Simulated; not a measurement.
# P2Te6, r2SCAN: a self-consistent calculation at fixed positions

Program: an electronic-structure code (development build), plane waves with its own PAW datasets. The cell is a known structure type with other elements put in, then strained and with its atoms displaced. It was generated, and needn't be a real material.

## Input

Lengths are in Å, energies in eV and positions fractional. Keys for the starting density, mixing and convergence are left out.

```yaml
crystal:
  lattice:
    - [2.627896, 4.86812, -0.00505]
    - [-2.727381, 4.925557, 0.024566]
    - [-0.05264, 0.020028, 9.833849]
  atoms:
    - { symbol: P, position: [0.358314, 0.353309, 0.238513] }
    - { symbol: P, position: [0.650948, 0.684985, 0.740909] }
    - { symbol: Te, position: [0.956294, 0.001477, 0.270693] }
    - { symbol: Te, position: [0.958653, 0.976552, 0.765159] }
    - { symbol: Te, position: [0.284135, 0.386623, 0.570582] }
    - { symbol: Te, position: [0.627115, 0.731309, 0.0713] }
    - { symbol: Te, position: [0.331883, 0.350954, 0.910686] }
    - { symbol: Te, position: [0.675799, 0.629618, 0.42606] }
kpoints:
  mp_grid: { grid: [4, 4, 2], shift: [0.5, 0.5, 0.5] }
magnetization:
  spin_polarized: false
scf:
  occupations: { method: cold, width: 0.061 }
  lower_state_search: "off"
hamiltonian:
  pseudopotentials: { kind: paw }
  xc: r2scan
basis:
  ecutwfc: 500
```

## Result

- Free energy: -43481.3787 eV per cell, -5435.1723 eV per atom (its zero depends on the PAW datasets)
- Energy extrapolated to zero smearing: -43481.3811 eV per cell
- Valence electrons: 106
- k-points at the start of the run: 16
- Spin: not polarised

Electrons near each atom are the smooth valence density's integral over a sphere (radii in Å: P 1.39, Te 1.40). The spheres may overlap, only waves up to 11 Å⁻¹ are summed, and the values aren't ionic charges.

| Atom | Electrons |
|---|---|
| P 1 | 3.89 |
| P 2 | 3.87 |
| Te 3 | 13.86 |
| Te 4 | 13.84 |
| Te 5 | 13.85 |
| Te 6 | 13.84 |
| Te 7 | 13.83 |
| Te 8 | 13.84 |

Long-wave Fourier components of the smooth valence density, as its integral over the cell times exp(-iG·r), in electrons:

| h k l | d, Å | Re | Im |
|---|---|---|---|
| 0 0 1 | 9.833 | -1.18 | 1.26 |
| 0 0 2 | 4.917 | -2.15 | 6.60 |
| 1 1 0 | 4.896 | -2.18 | 9.61 |
| 0 1 0 | 4.739 | -5.20 | 5.37 |
| 1 0 0 | 4.657 | -2.84 | 3.71 |
| 1 1 1 | 4.390 | -18.2 | 0.47 |
| 1 1 -1 | 4.376 | 13.1 | 3.10 |
| 0 1 1 | 4.289 | 18.3 | -1.14 |
| 0 1 -1 | 4.250 | -2.88 | 4.55 |
| 1 0 -1 | 4.221 | -20.1 | -2.47 |
| 1 0 1 | 4.197 | 8.63 | 1.50 |
| 1 1 2 | 3.476 | -30.1 | -1.06 |
| 1 1 -2 | 3.463 | -27.3 | -14.8 |
| 0 1 2 | 3.432 | -26.5 | 2.07 |

This state isn't known to be the ground state.
